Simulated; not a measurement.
# Ba2Au4S4, a composed functional: a self-consistent calculation at fixed positions

Program: an electronic-structure code (development build), plane waves with its own PAW datasets. The cell matches entry 4345844 of the Crystallography Open Database, at 0.979 times its volume per atom.

## Input

Lengths are in Å, energies in eV and positions fractional. Keys for the starting density, mixing and convergence are left out.

```yaml
crystal:
  lattice:
    - [0.0, 6.344123, 0.0]
    - [6.344123, 0.0, 0.0]
    - [3.172061, 3.172061, -6.347975]
  atoms:
    - { symbol: Ba, position: [0.375, 0.625, 0.75] }
    - { symbol: Ba, position: [0.625, 0.375, 0.25] }
    - { symbol: Au, position: [0.0, 0.5, 0.5] }
    - { symbol: Au, position: [0.5, 0.0, 0.0] }
    - { symbol: Au, position: [0.0, 0.0, 0.5] }
    - { symbol: Au, position: [0.0, 0.0, 0.0] }
    - { symbol: S, position: [0.1303, 0.3803, 0.2394] }
    - { symbol: S, position: [0.3803, 0.1303, 0.7394] }
    - { symbol: S, position: [0.8697, 0.6197, 0.7606] }
    - { symbol: S, position: [0.6197, 0.8697, 0.2606] }
kpoints:
  mp_grid: { grid: [2, 2, 2], shift: [0, 0, 0] }
magnetization:
  spin_polarized: false
scf:
  occupations: { method: fermi_dirac }
hamiltonian:
  pseudopotentials: { kind: paw }
  xc: { exchange: pbe, correlation: pbe, exx: { coeff: 0.154 } }
basis:
  ecutwfc: 420
```

## Result

The hybrid ran on the mesh above. Its free energy and density were then corrected to a 3×3×3 mesh, by adding the change that a PBE run showed between the two meshes.

- Free energy: -68121.0902 eV per cell, -6812.1090 eV per atom (its zero depends on the PAW datasets)
- Valence electrons: 120
- k-points at the start of the run: 4
- Spin: not polarised

Electrons near each atom are the smooth valence density's integral over a sphere (radii in Å: Ba 1.40, Au 1.40, S 1.32). The spheres may overlap, only waves up to 11 Å⁻¹ are summed, and the values aren't ionic charges.

| Atom | Electrons |
|---|---|
| Ba 1 | 7.35 |
| Ba 2 | 7.35 |
| Au 3 | 17.98 |
| Au 4 | 17.98 |
| Au 5 | 17.98 |
| Au 6 | 17.98 |
| S 7 | 5.58 |
| S 8 | 5.58 |
| S 9 | 5.58 |
| S 10 | 5.58 |

Long-wave Fourier components of the smooth valence density, as its integral over the cell times exp(-iG·r), in electrons:

| h k l | d, Å | Re | Im |
|---|---|---|---|
| 0 1 0 | 5.675 | 22.6 | 0.00 |
| 0 1 1 | 5.675 | 22.6 | 0.00 |
| 1 0 0 | 5.675 | 22.6 | 0.00 |
| 1 0 1 | 5.675 | -22.6 | 0.00 |
| 1 1 0 | 3.663 | -4.57 | 0.00 |
| 1 1 2 | 3.663 | 4.57 | 0.00 |
| 1 -1 1 | 3.663 | 4.57 | 0.00 |
| 1 -1 -1 | 3.663 | -4.57 | 0.00 |
| 0 1 2 | 3.521 | 31.7 | 0.00 |
| 1 0 2 | 3.521 | 31.7 | 0.00 |
| 0 1 -1 | 3.521 | 31.7 | 0.00 |
| 1 0 -1 | 3.521 | -31.7 | 0.00 |
| 0 0 2 | 3.174 | 29.9 | 0.00 |
| 0 2 1 | 3.172 | 19.0 | 0.00 |

This state isn't known to be the ground state.
